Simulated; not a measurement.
# O6Rb2Na4B2, r2SCAN: a self-consistent calculation at fixed positions

Program: an electronic-structure code (development build), plane waves with its own PAW datasets. The cell is strained, with displaced atoms. It was generated, and needn't be a real material.

## Input

Lengths are in Å, energies in eV and positions fractional. Keys for the starting density, mixing and convergence are left out.

```yaml
crystal:
  lattice:
    - [6.331954, -0.00356, 0.052743]
    - [-0.003297, 5.702042, -0.010452]
    - [0.047721, -0.010211, 5.62035]
  atoms:
    - { symbol: O, position: [0.274223, 0.962531, 0.645044] }
    - { symbol: O, position: [0.2476, 0.554113, 0.660006] }
    - { symbol: O, position: [0.744015, 0.032625, 0.356477] }
    - { symbol: O, position: [0.757686, 0.476046, 0.357777] }
    - { symbol: Rb, position: [0.753466, 0.752365, 0.894218] }
    - { symbol: Rb, position: [0.257123, 0.259004, 0.121432] }
    - { symbol: O, position: [0.248006, 0.758831, 0.045342] }
    - { symbol: O, position: [0.751677, 0.263365, 0.949242] }
    - { symbol: Na, position: [0.460679, 0.743447, 0.388851] }
    - { symbol: Na, position: [0.005511, 0.744454, 0.361146] }
    - { symbol: Na, position: [0.001926, 0.24242, 0.646525] }
    - { symbol: Na, position: [0.510769, 0.245389, 0.616067] }
    - { symbol: B, position: [0.256005, 0.734573, 0.789982] }
    - { symbol: B, position: [0.746478, 0.251088, 0.195739] }
kpoints:
  mp_grid: { grid: [3, 3, 3], shift: [0.0, 0.0, 0.0] }
magnetization:
  spin_polarized: false
scf:
  occupations: { method: cold, width: 0.0729 }
  lower_state_search: "off"
hamiltonian:
  pseudopotentials: { kind: paw }
  xc: r2scan
basis:
  ecutwfc: 500
```

## Result

- Free energy: -16247.7078 eV per cell, -1160.5506 eV per atom (its zero depends on the PAW datasets)
- Energy extrapolated to zero smearing: -16247.7078 eV per cell
- Valence electrons: 96
- k-points at the start of the run: 14
- Spin: not polarised

Electrons near each atom are the smooth valence density's integral over a sphere (radii in Å: O 0.95, Rb 1.40, Na 1.40, B 1.15). The spheres may overlap, only waves up to 11 Å⁻¹ are summed, and the values aren't ionic charges.

| Atom | Electrons |
|---|---|
| O 1 | 5.77 |
| O 2 | 5.99 |
| O 3 | 5.72 |
| O 4 | 5.71 |
| Rb 5 | 7.48 |
| Rb 6 | 7.48 |
| O 7 | 5.80 |
| O 8 | 5.83 |
| Na 9 | 8.50 |
| Na 10 | 8.46 |
| Na 11 | 8.38 |
| Na 12 | 8.45 |
| B 13 | 5.14 |
| B 14 | 4.13 |

Long-wave Fourier components of the smooth valence density, as its integral over the cell times exp(-iG·r), in electrons:

| h k l | d, Å | Re | Im |
|---|---|---|---|
| 1 0 0 | 6.331 | -0.67 | -1.73 |
| 0 1 0 | 5.702 | -0.47 | 1.32 |
| 0 0 1 | 5.620 | -13.2 | 0.53 |
| 1 -1 0 | 4.239 | -11.3 | -0.73 |
| 1 0 1 | 4.238 | 10.4 | 0.63 |
| 1 1 0 | 4.235 | 8.94 | 0.11 |
| 1 0 -1 | 4.168 | -5.91 | 1.60 |
| 0 1 -1 | 4.010 | -10.9 | -1.25 |
| 0 1 1 | 3.995 | 9.34 | 0.00 |
| 1 -1 1 | 3.407 | -0.10 | -0.63 |
| 1 1 1 | 3.396 | 1.26 | 0.40 |
| 1 1 -1 | 3.368 | -2.97 | -0.09 |
| 1 -1 -1 | 3.362 | 4.41 | 0.61 |
| 2 0 0 | 3.166 | -13.5 | 3.69 |

This state isn't known to be the ground state.
